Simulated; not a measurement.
# Te4Zn4, a composed functional: a self-consistent calculation at fixed positions

Program: an electronic-structure code (development build), plane waves with its own PAW datasets. The cell is strained, with displaced atoms. It was generated, and needn't be a real material.

## Input

Lengths are in Å, energies in eV and positions fractional. Keys for the starting density, mixing and convergence are left out.

```yaml
crystal:
  lattice:
    - [-3.193691, 2.91412, 6.248293]
    - [2.936458, -3.277046, 6.301139]
    - [3.144347, 3.174856, -0.15504]
  atoms:
    - { symbol: Te, position: [0.005723, 0.997341, 0.012719] }
    - { symbol: Te, position: [0.0088, 0.493917, 0.504027] }
    - { symbol: Te, position: [0.495724, 0.000333, 0.500869] }
    - { symbol: Te, position: [0.504491, 0.501448, 0.003735] }
    - { symbol: Zn, position: [0.257122, 0.239408, 0.0035] }
    - { symbol: Zn, position: [0.250698, 0.749613, 0.525464] }
    - { symbol: Zn, position: [0.762387, 0.243719, 0.512688] }
    - { symbol: Zn, position: [0.749594, 0.743679, 0.016981] }
kpoints:
  mp_grid: { grid: [2, 2, 2], shift: [0, 0, 0] }
magnetization:
  spin_polarized: false
scf:
  occupations: { method: fermi_dirac, width: 0.0219 }
hamiltonian:
  pseudopotentials: { kind: paw }
  xc:
    exchange: pbe
    correlation: pbe
    exx: { coeff: 0.222, omega: 0.19 }
basis:
  ecutwfc: 420
```

## Result

The hybrid ran on the mesh above. Its free energy and density were then corrected to a 3×3×4 mesh, by adding the change that a PBE run showed between the two meshes.

- Free energy: -41211.3496 eV per cell, -5151.4187 eV per atom (its zero depends on the PAW datasets)
- Valence electrons: 112
- k-points at the start of the run: 8
- Spin: not polarised

Electrons near each atom are the smooth valence density's integral over a sphere (radii in Å: Te 1.40, Zn 1.40). The spheres may overlap, only waves up to 11 Å⁻¹ are summed, and the values aren't ionic charges.

| Atom | Electrons |
|---|---|
| Te 1 | 14.00 |
| Te 2 | 14.01 |
| Te 3 | 14.00 |
| Te 4 | 14.00 |
| Zn 5 | 10.72 |
| Zn 6 | 10.72 |
| Zn 7 | 10.70 |
| Zn 8 | 10.71 |

Long-wave Fourier components of the smooth valence density, as the integral over the cell of the density times exp(-iG·r), in electrons:

| h k l | d, Å | Re | Im |
|---|---|---|---|
| 0 1 0 | 7.191 | 0.70 | -0.18 |
| 1 0 0 | 7.114 | 0.26 | -1.31 |
| 1 1 0 | 6.263 | 0.00 | -2.02 |
| 0 0 1 | 4.460 | 0.06 | 0.21 |
| 1 -1 0 | 4.356 | 0.04 | -0.33 |
| 0 1 -1 | 3.873 | -0.21 | 1.60 |
| 1 0 -1 | 3.834 | -2.66 | 1.10 |
| 1 2 0 | 3.782 | -0.04 | 0.48 |
| 1 1 -1 | 3.759 | 7.55 | -2.72 |
| 2 1 0 | 3.748 | 1.66 | 1.44 |
| 1 0 1 | 3.726 | 0.38 | 0.38 |
| 0 1 1 | 3.712 | -0.06 | -0.03 |
| 0 2 0 | 3.595 | 6.77 | -1.78 |
| 2 0 0 | 3.557 | 6.57 | 0.28 |

This state isn't known to be the ground state.
